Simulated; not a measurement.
# NbF6Li, r2SCAN: a self-consistent calculation at fixed positions

Program: an electronic-structure code (development build), plane waves with its own PAW datasets. The cell is a crystal's, with a point defect. It was generated, and needn't be a real material.

## Input

Lengths are in Å, energies in eV and positions fractional. Keys for the starting density, mixing and convergence are left out.

```yaml
crystal:
  lattice:
    - [2.391654, 4.223049, 0.210158]
    - [-2.313412, 4.177876, 0.079271]
    - [0.121757, 0.155446, 4.654313]
  atoms:
    - { symbol: Nb, position: [0.005057, 0.996328, 0.02668] }
    - { symbol: F, position: [0.355476, 0.621943, 0.238421] }
    - { symbol: F, position: [0.943601, 0.433261, 0.25678] }
    - { symbol: F, position: [0.675048, 0.993606, 0.26814] }
    - { symbol: F, position: [0.959132, 0.684848, 0.705003] }
    - { symbol: F, position: [0.633465, 0.362181, 0.739196] }
    - { symbol: F, position: [0.340268, 0.978384, 0.755509] }
    - { symbol: Li, position: [0.296688, 0.36344, 0.473923] }
kpoints:
  mp_grid: { grid: [4, 5, 4], shift: [0.0, 0.0, 0.5] }
magnetization:
  spin_polarized: false
scf:
  occupations: { method: fermi_dirac }
  lower_state_search: "off"
hamiltonian:
  pseudopotentials: { kind: paw }
  xc: r2scan
basis:
  ecutwfc: 500
```

## Result

- Free energy: -9633.1555 eV per cell, -1204.1444 eV per atom (its zero depends on the PAW datasets)
- Energy extrapolated to zero smearing: -9633.1555 eV per cell
- Valence electrons: 58
- k-points at the start of the run: 40
- Spin: not polarised

Electrons near each atom are the smooth valence density's integral over a sphere (radii in Å: Nb 1.40, F 0.96, Li 1.40). The spheres may overlap, only waves up to 11 Å⁻¹ are summed, and the values aren't ionic charges.

| Atom | Electrons |
|---|---|
| Nb 1 | 11.14 |
| F 2 | 6.73 |
| F 3 | 6.67 |
| F 4 | 6.75 |
| F 5 | 6.67 |
| F 6 | 6.66 |
| F 7 | 6.71 |
| Li 8 | 4.29 |

Long-wave Fourier components of the smooth valence density, as its integral over the cell times exp(-iG·r), in electrons:

| h k l | d, Å | Re | Im |
|---|---|---|---|
| 0 0 1 | 4.641 | 4.15 | -1.92 |
| 1 1 0 | 4.193 | 5.77 | 3.13 |
| 1 0 0 | 4.128 | 5.53 | 1.50 |
| 0 1 0 | 4.072 | 2.49 | 2.38 |
| 1 1 1 | 3.220 | 11.8 | -3.25 |
| 1 0 1 | 3.214 | 7.05 | -2.16 |
| 0 1 -1 | 3.081 | 7.93 | -1.65 |
| 0 1 1 | 3.041 | 8.17 | 3.21 |
| 1 1 -1 | 3.012 | 6.09 | -3.52 |
| 1 0 -1 | 2.970 | 3.99 | 1.56 |
| 2 1 0 | 2.420 | -10.1 | -1.80 |
| 1 2 0 | 2.385 | -4.47 | -1.28 |
| 1 -1 0 | 2.350 | -5.11 | -3.14 |
| 0 0 2 | 2.321 | -20.7 | -3.05 |

This state isn't known to be the ground state.
